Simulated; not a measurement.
# Ga2Tl2S4, r2SCAN: a self-consistent calculation at fixed positions

Program: an electronic-structure code (development build), plane waves with its own PAW datasets. The cell is a known structure type with other elements put in, at an estimated volume. It was generated, and needn't be a real material.

## Input

Lengths are in Å, energies in eV and positions fractional. Keys for the starting density, mixing and convergence are left out.

```yaml
crystal:
  lattice:
    - [3.495035, 5.748364, 0.0]
    - [3.495035, -5.748364, 0.0]
    - [2.171241, 0.0, -5.115117]
  atoms:
    - { symbol: Ga, position: [0.9967, 0.0033, 0.75] }
    - { symbol: Ga, position: [0.0033, 0.9967, 0.25] }
    - { symbol: Tl, position: [0.3547, 0.6453, 0.75] }
    - { symbol: Tl, position: [0.6453, 0.3547, 0.25] }
    - { symbol: S, position: [0.28, 0.08, 0.908] }
    - { symbol: S, position: [0.92, 0.72, 0.592] }
    - { symbol: S, position: [0.72, 0.92, 0.092] }
    - { symbol: S, position: [0.08, 0.28, 0.408] }
kpoints:
  mp_grid: { grid: [3, 3, 4], shift: [0.0, 0.0, 0.0] }
magnetization:
  spin_polarized: false
scf:
  occupations: { method: tetrahedron }
  lower_state_search: "off"
hamiltonian:
  pseudopotentials: { kind: paw }
  xc: r2scan
basis:
  ecutwfc: 500
```

## Result

- Free energy: -34125.4718 eV per cell, -4265.6840 eV per atom (its zero depends on the PAW datasets)
- Valence electrons: 76
- k-points at the start of the run: 14
- Spin: not polarised

Electrons near each atom are the smooth valence density's integral over a sphere (radii in Å: Ga 1.40, Tl 1.40, S 1.32). The spheres may overlap, only waves up to 11 Å⁻¹ are summed, and the values aren't ionic charges.

| Atom | Electrons |
|---|---|
| Ga 1 | 13.01 |
| Ga 2 | 13.01 |
| Tl 3 | 11.10 |
| Tl 4 | 11.10 |
| S 5 | 5.57 |
| S 6 | 5.57 |
| S 7 | 5.57 |
| S 8 | 5.57 |

Long-wave Fourier components of the smooth valence density, as its integral over the cell times exp(-iG·r), in electrons:

| h k l | d, Å | Re | Im |
|---|---|---|---|
| 1 -1 0 | 5.748 | 23.6 | 0.00 |
| 0 1 0 | 5.615 | 16.6 | 0.00 |
| 1 0 0 | 5.615 | 16.6 | 0.00 |
| 0 1 1 | 4.653 | -9.28 | 0.00 |
| 1 0 1 | 4.653 | 9.28 | 0.00 |
| 1 -1 1 | 3.821 | -9.56 | 0.00 |
| 1 -1 -1 | 3.821 | 9.56 | 0.00 |
| 1 -2 0 | 3.292 | 31.1 | 0.00 |
| 2 -1 0 | 3.292 | 31.1 | 0.00 |
| 0 1 -1 | 3.267 | 18.7 | 0.00 |
| 1 0 -1 | 3.267 | -18.7 | 0.00 |
| 1 1 0 | 3.217 | 26.2 | 0.00 |
| 1 -2 -1 | 3.061 | 1.10 | 0.00 |
| 2 -1 1 | 3.061 | -1.10 | 0.00 |

This state isn't known to be the ground state.
